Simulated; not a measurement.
# LuS, PBE: a self-consistent calculation at fixed positions

Program: an electronic-structure code (development build), plane waves with its own PAW datasets. The cell matches entry 1538174 of the Crystallography Open Database, at 0.971 times its volume per atom.

## Input

Lengths are in Å, energies in eV and positions fractional. Keys for the starting density, mixing and convergence are left out.

```yaml
crystal:
  lattice:
    - [0.0, 2.635773, 2.635773]
    - [2.635773, 0.0, 2.635773]
    - [2.635773, 2.635773, 0.0]
  atoms:
    - { symbol: Lu, position: [0.0, 0.0, 0.0] }
    - { symbol: S, position: [0.5, 0.5, 0.5] }
kpoints:
  mp_grid: { grid: [6, 6, 6], shift: [0.0, 0.0, 0.0] }
magnetization:
  spin_polarized: false
scf:
  occupations: { method: fermi_dirac }
  lower_state_search: "off"
hamiltonian:
  pseudopotentials: { kind: paw }
  xc: pbe
basis:
  ecutwfc: 420
```

## Result

- Free energy: -15638.0953 eV per cell, -7819.0477 eV per atom (its zero depends on the PAW datasets)
- Energy extrapolated to zero smearing: -15638.0879 eV per cell
- Valence electrons: 31
- k-points at the start of the run: 16
- Spin: not polarised

Electrons near each atom are the smooth valence density's integral over a sphere (radii in Å: Lu 1.40, S 1.32). The spheres may overlap, only waves up to 11 Å⁻¹ are summed, and the values aren't ionic charges.

| Atom | Electrons |
|---|---|
| Lu 1 | 23.14 |
| S 2 | 5.65 |

Long-wave Fourier components of the smooth valence density, as its integral over the cell times exp(-iG·r), in electrons:

| h k l | d, Å | Re | Im |
|---|---|---|---|
| 0 0 1 | 3.043 | 14.6 | 0.00 |
| 0 1 0 | 3.043 | 14.6 | 0.00 |
| 1 0 0 | 3.043 | 14.6 | 0.00 |
| 1 1 1 | 3.043 | 14.6 | 0.00 |
| 0 1 1 | 2.636 | 17.9 | 0.00 |
| 1 0 1 | 2.636 | 17.9 | 0.00 |
| 1 1 0 | 2.636 | 17.9 | 0.00 |
| 0 1 -1 | 1.864 | 12.2 | 0.00 |
| 1 0 -1 | 1.864 | 12.2 | 0.00 |
| 1 1 2 | 1.864 | 12.2 | 0.00 |
| 1 2 1 | 1.864 | 12.2 | 0.00 |
| 1 -1 0 | 1.864 | 12.2 | 0.00 |
| 2 1 1 | 1.864 | 12.2 | 0.00 |
| 0 1 2 | 1.589 | 9.33 | 0.00 |

This state isn't known to be the ground state.
